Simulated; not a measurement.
# Pb6Au2, a composed functional: a self-consistent calculation at fixed positions

Program: an electronic-structure code (development build), plane waves with its own PAW datasets. The cell is a known structure type with other elements put in, then strained and with its atoms displaced. It was generated, and needn't be a real material.

## Input

Lengths are in Å, energies in eV and positions fractional. Keys for the starting density, mixing and convergence are left out.

```yaml
crystal:
  lattice:
    - [6.434085, 0.0267, 0.034562]
    - [-3.193919, 5.744055, -0.004224]
    - [0.025841, 0.011273, 4.638137]
  atoms:
    - { symbol: Pb, position: [0.83184, 0.669286, 0.248506] }
    - { symbol: Pb, position: [0.18595, 0.853169, 0.731562] }
    - { symbol: Pb, position: [0.338954, 0.195061, 0.24591] }
    - { symbol: Pb, position: [0.147351, 0.320378, 0.777527] }
    - { symbol: Pb, position: [0.856029, 0.201301, 0.263882] }
    - { symbol: Pb, position: [0.688209, 0.841744, 0.722023] }
    - { symbol: Au, position: [0.306283, 0.655378, 0.305801] }
    - { symbol: Au, position: [0.687847, 0.351539, 0.756291] }
kpoints:
  mp_grid: { grid: [3, 3, 4], shift: [0.0, 0.0, 0.5] }
magnetization:
  spin_polarized: false
scf:
  occupations: { method: fermi_dirac }
  lower_state_search: "off"
hamiltonian:
  pseudopotentials: { kind: paw }
  xc: { exchange: rpbe, correlation: pbe }
basis:
  ecutwfc: 420
```

## Result

- Free energy: -97851.1468 eV per cell, -12231.3934 eV per atom (its zero depends on the PAW datasets)
- Energy extrapolated to zero smearing: -97851.1032 eV per cell
- Valence electrons: 122
- k-points at the start of the run: 18
- Spin: not polarised

Electrons near each atom are the smooth valence density's integral over a sphere (radii in Å: Pb 1.40, Au 1.40). The spheres may overlap, only waves up to 11 Å⁻¹ are summed, and the values aren't ionic charges.

| Atom | Electrons |
|---|---|
| Pb 1 | 12.22 |
| Pb 2 | 12.21 |
| Pb 3 | 12.21 |
| Pb 4 | 12.28 |
| Pb 5 | 12.26 |
| Pb 6 | 12.19 |
| Au 7 | 17.96 |
| Au 8 | 17.94 |

Long-wave Fourier components of the smooth valence density, as its integral over the cell times exp(-iG·r), in electrons:

| h k l | d, Å | Re | Im |
|---|---|---|---|
| 0 1 0 | 5.757 | -9.02 | -2.89 |
| 1 0 0 | 5.636 | 1.67 | -0.04 |
| 1 -1 0 | 5.597 | -5.33 | -0.42 |
| 0 0 1 | 4.638 | -6.42 | 0.58 |
| 0 1 1 | 3.620 | 5.93 | -3.13 |
| 0 1 -1 | 3.604 | -5.95 | -11.2 |
| 1 0 1 | 3.602 | -8.27 | 1.94 |
| 1 -1 1 | 3.584 | 10.7 | -4.16 |
| 1 0 -1 | 3.561 | 12.1 | 2.86 |
| 1 -1 -1 | 3.558 | -4.00 | -4.07 |
| 1 1 0 | 3.308 | 7.95 | -3.29 |
| 1 -2 0 | 3.284 | 8.90 | 0.51 |
| 2 -1 0 | 3.217 | 8.46 | 5.33 |
| 0 2 0 | 2.879 | -32.0 | 4.54 |

This state isn't known to be the ground state.
